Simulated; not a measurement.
# MnBr2, a composed functional: a self-consistent calculation at fixed positions

Program: an electronic-structure code (development build), plane waves with its own PAW datasets. The cell matches entry 9009109 of the Crystallography Open Database, at 0.973 times its volume per atom.

## Input

Lengths are in Å, energies in eV and positions fractional. Keys for the starting density, mixing and convergence are left out.

```yaml
crystal:
  lattice:
    - [3.78588, 0.0, 0.0]
    - [-1.89294, 3.278671, 0.0]
    - [0.0, 0.0, 6.134711]
  atoms:
    - { symbol: Mn, position: [0.0, 0.0, 0.0] }
    - { symbol: Br, position: [0.33333, 0.66667, 0.25] }
    - { symbol: Br, position: [0.66667, 0.33333, 0.75] }
kpoints:
  mp_grid: { grid: [3, 3, 2], shift: [0, 0, 0] }
magnetization:
  spin_polarized: false
scf:
  occupations: { method: fermi_dirac }
hamiltonian:
  pseudopotentials: { kind: paw }
  xc: { exchange: pbe, correlation: pbe, exx: { coeff: 0.446 } }
basis:
  ecutwfc: 420
```

## Result

The hybrid ran on the mesh above. Its free energy and density were then corrected to a 6×6×3 mesh, by adding the change that a PBE run showed between the two meshes.

- Free energy: -9469.4325 eV per cell, -3156.4775 eV per atom (its zero depends on the PAW datasets)
- Valence electrons: 29
- k-points at the start of the run: 6
- Spin: not polarised

Electrons near each atom are the smooth valence density's integral over a sphere (radii in Å: Mn 1.40, Br 1.40). The spheres may overlap, only waves up to 11 Å⁻¹ are summed, and the values aren't ionic charges.

| Atom | Electrons |
|---|---|
| Mn 1 | 13.92 |
| Br 2 | 6.12 |
| Br 3 | 6.12 |

Long-wave Fourier components of the smooth valence density, as its integral over the cell times exp(-iG·r), in electrons:

| h k l | d, Å | Re | Im |
|---|---|---|---|
| 0 0 1 | 6.135 | 13.4 | 0.00 |
| 0 1 0 | 3.279 | 7.50 | 0.00 |
| 1 0 0 | 3.279 | 7.50 | 0.00 |
| 1 -1 0 | 3.279 | 7.50 | 0.00 |
| 0 0 2 | 3.067 | 4.53 | 0.00 |
| 0 1 1 | 2.892 | 14.6 | 0.00 |
| 0 1 -1 | 2.892 | 5.46 | 0.00 |
| 1 0 1 | 2.892 | 5.46 | 0.00 |
| 1 0 -1 | 2.892 | 14.6 | 0.00 |
| 1 -1 1 | 2.892 | 14.6 | 0.00 |
| 1 -1 -1 | 2.892 | 5.46 | 0.00 |
| 0 1 2 | 2.240 | 9.66 | 0.00 |
| 0 1 -2 | 2.240 | 9.64 | 0.00 |
| 1 0 2 | 2.240 | 9.64 | 0.00 |

A later search on this cell and these settings reached a state 110 meV per atom lower, so the state above isn't the ground state.
